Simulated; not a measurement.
# Te2Li4, PBE: a self-consistent calculation at fixed positions

Program: an electronic-structure code (development build), plane waves with its own PAW datasets. The cell is a slab in vacuum. It was generated, and needn't be a real material.

## Input

Lengths are in Å, energies in eV and positions fractional. Keys for the starting density, mixing and convergence are left out.

```yaml
crystal:
  lattice:
    - [4.586259, 0.0, 0.0]
    - [-2.19873, -3.951136, 0.0]
    - [0.0, 0.0, 22.61772843]
  atoms:
    - { symbol: Te, position: [0.880686, 0.190245, 0.41179578] }
    - { symbol: Te, position: [0.516994, 0.438708, 0.57811271] }
    - { symbol: Li, position: [0.470904, 0.452222, 0.44253709] }
    - { symbol: Li, position: [0.138127, 0.835983, 0.62418861] }
    - { symbol: Li, position: [0.179384, 0.883462, 0.37581139] }
    - { symbol: Li, position: [0.820595, 0.216278, 0.5478144] }
kpoints:
  mp_grid: { grid: [5, 5, 1], shift: [0.5, 0.5, 0.0] }
magnetization:
  spin_polarized: false
scf:
  occupations: { method: gaussian, width: 0.2614 }
  lower_state_search: "off"
hamiltonian:
  pseudopotentials: { kind: paw }
  xc: pbe
efield:
  axis: 3
  dipole_correction: true
basis:
  ecutwfc: 420
```

## Result

- Free energy: -14783.2716 eV per cell, -2463.8786 eV per atom (its zero depends on the PAW datasets)
- Energy extrapolated to zero smearing: -14783.2716 eV per cell
- Valence electrons: 44
- k-points at the start of the run: 13
- Spin: not polarised

Electrons near each atom are the smooth valence density's integral over a sphere (radii in Å: Te 1.40, Li 1.40). The spheres may overlap, only waves up to 11 Å⁻¹ are summed, and the values aren't ionic charges.

| Atom | Electrons |
|---|---|
| Te 1 | 14.26 |
| Te 2 | 14.29 |
| Li 3 | 2.73 |
| Li 4 | 2.54 |
| Li 5 | 2.63 |
| Li 6 | 2.96 |

Long-wave Fourier components of the smooth valence density, as its integral over the cell times exp(-iG·r), in electrons:

| h k l | d, Å | Re | Im |
|---|---|---|---|
| 0 0 1 | 22.618 | -37.3 | -1.05 |
| 0 0 2 | 11.309 | 20.0 | 1.24 |
| 0 0 3 | 7.539 | 0.65 | -0.23 |
| 0 0 4 | 5.654 | -17.2 | -1.61 |
| 0 0 5 | 4.524 | 25.1 | 3.47 |
| 1 0 0 | 4.008 | -2.04 | 7.37 |
| 0 1 0 | 3.951 | -5.53 | -14.8 |
| 1 0 1 | 3.946 | 5.11 | -15.5 |
| 1 0 -1 | 3.946 | -0.23 | 1.84 |
| 1 -1 0 | 3.925 | 5.18 | 2.42 |
| 0 1 1 | 3.892 | 1.98 | 6.50 |
| 0 1 -1 | 3.892 | 8.90 | 20.0 |
| 1 -1 1 | 3.868 | 2.91 | 3.23 |
| 1 -1 -1 | 3.868 | -12.6 | -8.15 |

This state isn't known to be the ground state.
